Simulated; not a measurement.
# RbF3Nb, a composed functional: a self-consistent calculation at fixed positions

Program: an electronic-structure code (development build), plane waves with its own PAW datasets. The cell is a known structure type with other elements put in, then strained and with its atoms displaced. It was generated, and needn't be a real material.

## Input

Lengths are in Å, energies in eV and positions fractional. Keys for the starting density, mixing and convergence are left out.

```yaml
crystal:
  lattice:
    - [4.328172, -0.01339, -0.000806]
    - [-0.01339, 4.311682, -0.035006]
    - [-0.000806, -0.035006, 4.313768]
  atoms:
    - { symbol: Rb, position: [0.006957, 0.980857, 0.936573] }
    - { symbol: F, position: [0.490276, 0.449725, 0.022462] }
    - { symbol: F, position: [0.036275, 0.474327, 0.474187] }
    - { symbol: F, position: [0.578425, 0.04834, 0.48379] }
    - { symbol: Nb, position: [0.46482, 0.48566, 0.45548], spin: 1.0 }
kpoints:
  mp_grid: { grid: [4, 4, 4], shift: [0, 0, 0] }
magnetization:
  spin_polarized: true
scf:
  occupations: { method: gaussian, width: 0.0692 }
hamiltonian:
  pseudopotentials: { kind: paw }
  xc: { preset: r2scan0, exx: 0.36 }
basis:
  ecutwfc: 500
```

## Result

- Free energy: -10270.2950 eV per cell, -2054.0590 eV per atom (its zero depends on the PAW datasets)
- Energy extrapolated to zero smearing: -10270.2950 eV per cell
- Valence electrons: 43
- k-points at the start of the run: 36
- Spin: collinear
- Total spin moment of the cell: about 3.0 μB

Electrons near each atom are the smooth valence density's integral over a sphere (radii in Å: Rb 1.40, F 0.96, Nb 1.40). The spheres may overlap, only waves up to 11 Å⁻¹ are summed, and the values aren't ionic charges. The spin moments are the program's own, from other spheres that don't overlap.

| Atom | Electrons | Spin moment, μB |
|---|---|---|
| Rb 1 | 7.47 | 0.01 |
| F 2 | 6.87 | 0.08 |
| F 3 | 6.89 | 0.09 |
| F 4 | 6.83 | 0.06 |
| Nb 5 | 12.13 | 1.09 |

Long-wave Fourier components of the smooth valence density, as its integral over the cell times exp(-iG·r), in electrons:

| h k l | d, Å | Re | Im |
|---|---|---|---|
| 1 0 0 | 4.328 | -8.85 | -1.06 |
| 0 0 1 | 4.313 | -9.71 | -2.76 |
| 0 1 0 | 4.311 | -9.54 | -4.98 |
| 0 1 -1 | 3.074 | 6.55 | -2.79 |
| 1 -1 0 | 3.064 | 6.02 | 2.03 |
| 1 0 -1 | 3.056 | 4.89 | -4.38 |
| 1 0 1 | 3.054 | 4.17 | 3.50 |
| 1 1 0 | 3.045 | 6.57 | 8.90 |
| 0 1 1 | 3.025 | 4.48 | 6.51 |
| 1 -1 1 | 2.511 | 12.3 | -5.05 |
| 1 1 -1 | 2.502 | 9.60 | -3.74 |
| 1 -1 -1 | 2.485 | 10.9 | -5.39 |
| 1 1 1 | 2.474 | 11.7 | -3.18 |
| 2 0 0 | 2.164 | 17.0 | -3.40 |

This state isn't known to be the ground state.
